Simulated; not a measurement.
# Ca4Si4Mg4, a composed functional: a self-consistent calculation at fixed positions

Program: an electronic-structure code (development build), plane waves with its own PAW datasets. The cell is strained, with displaced atoms. It was generated, and needn't be a real material.

## Input

Lengths are in Å, energies in eV and positions fractional. Keys for the starting density, mixing and convergence are left out.

```yaml
crystal:
  lattice:
    - [7.501028, -0.129262, 0.138958]
    - [-0.076608, 4.376616, -0.049884]
    - [0.154851, -0.093795, 8.174572]
  atoms:
    - { symbol: Ca, position: [0.027227, 0.268566, 0.688874] }
    - { symbol: Ca, position: [0.447718, 0.709068, 0.165286] }
    - { symbol: Ca, position: [0.51741, 0.216702, 0.822547] }
    - { symbol: Ca, position: [0.9864, 0.764192, 0.289272] }
    - { symbol: Si, position: [0.260583, 0.321215, 0.395216] }
    - { symbol: Si, position: [0.203536, 0.768753, 0.882629] }
    - { symbol: Si, position: [0.75605, 0.306408, 0.129708] }
    - { symbol: Si, position: [0.727934, 0.730795, 0.61347] }
    - { symbol: Mg, position: [0.150746, 0.186184, 0.074401] }
    - { symbol: Mg, position: [0.353169, 0.766209, 0.570113] }
    - { symbol: Mg, position: [0.596483, 0.262575, 0.426176] }
    - { symbol: Mg, position: [0.817044, 0.741331, 0.939933] }
kpoints:
  mp_grid: { grid: [3, 4, 3], shift: [0.0, 0.0, 0.0] }
magnetization:
  spin_polarized: false
scf:
  occupations: { method: fermi_dirac }
  lower_state_search: "off"
hamiltonian:
  pseudopotentials: { kind: paw }
  xc: { exchange: r2scan, correlation: pbe }
basis:
  ecutwfc: 500
```

## Result

- Free energy: -17553.8736 eV per cell, -1462.8228 eV per atom (its zero depends on the PAW datasets)
- Energy extrapolated to zero smearing: -17553.8672 eV per cell
- Valence electrons: 96
- k-points at the start of the run: 19
- Spin: not polarised

Electrons near each atom are the smooth valence density's integral over a sphere (radii in Å: Ca 1.40, Si 1.40, Mg 1.40). The spheres may overlap, only waves up to 11 Å⁻¹ are summed, and the values aren't ionic charges.

| Atom | Electrons |
|---|---|
| Ca 1 | 8.43 |
| Ca 2 | 8.50 |
| Ca 3 | 8.44 |
| Ca 4 | 8.44 |
| Si 5 | 3.43 |
| Si 6 | 3.38 |
| Si 7 | 3.34 |
| Si 8 | 3.22 |
| Mg 9 | 9.07 |
| Mg 10 | 9.03 |
| Mg 11 | 9.02 |
| Mg 12 | 9.02 |

Long-wave Fourier components of the smooth valence density, as the integral over the cell of the density times exp(-iG·r), in electrons:

| h k l | d, Å | Re | Im |
|---|---|---|---|
| 0 0 1 | 8.169 | 2.72 | -1.06 |
| 1 0 0 | 7.494 | -3.23 | -3.61 |
| 1 0 1 | 5.626 | 6.23 | 1.67 |
| 1 0 -1 | 5.423 | 9.61 | 3.10 |
| 0 1 0 | 4.374 | 0.47 | 0.90 |
| 0 0 2 | 4.084 | 2.76 | -2.89 |
| 0 1 -1 | 3.892 | -3.24 | 0.55 |
| 1 -1 0 | 3.835 | 3.03 | -4.83 |
| 0 1 1 | 3.821 | 8.61 | 3.82 |
| 2 0 0 | 3.747 | 9.99 | -1.07 |
| 1 1 0 | 3.723 | 0.63 | -1.77 |
| 1 0 2 | 3.643 | -19.3 | -2.93 |
| 1 0 -2 | 3.532 | 9.29 | 3.93 |
| 1 -1 1 | 3.523 | 12.6 | -4.98 |

This state isn't known to be the ground state.
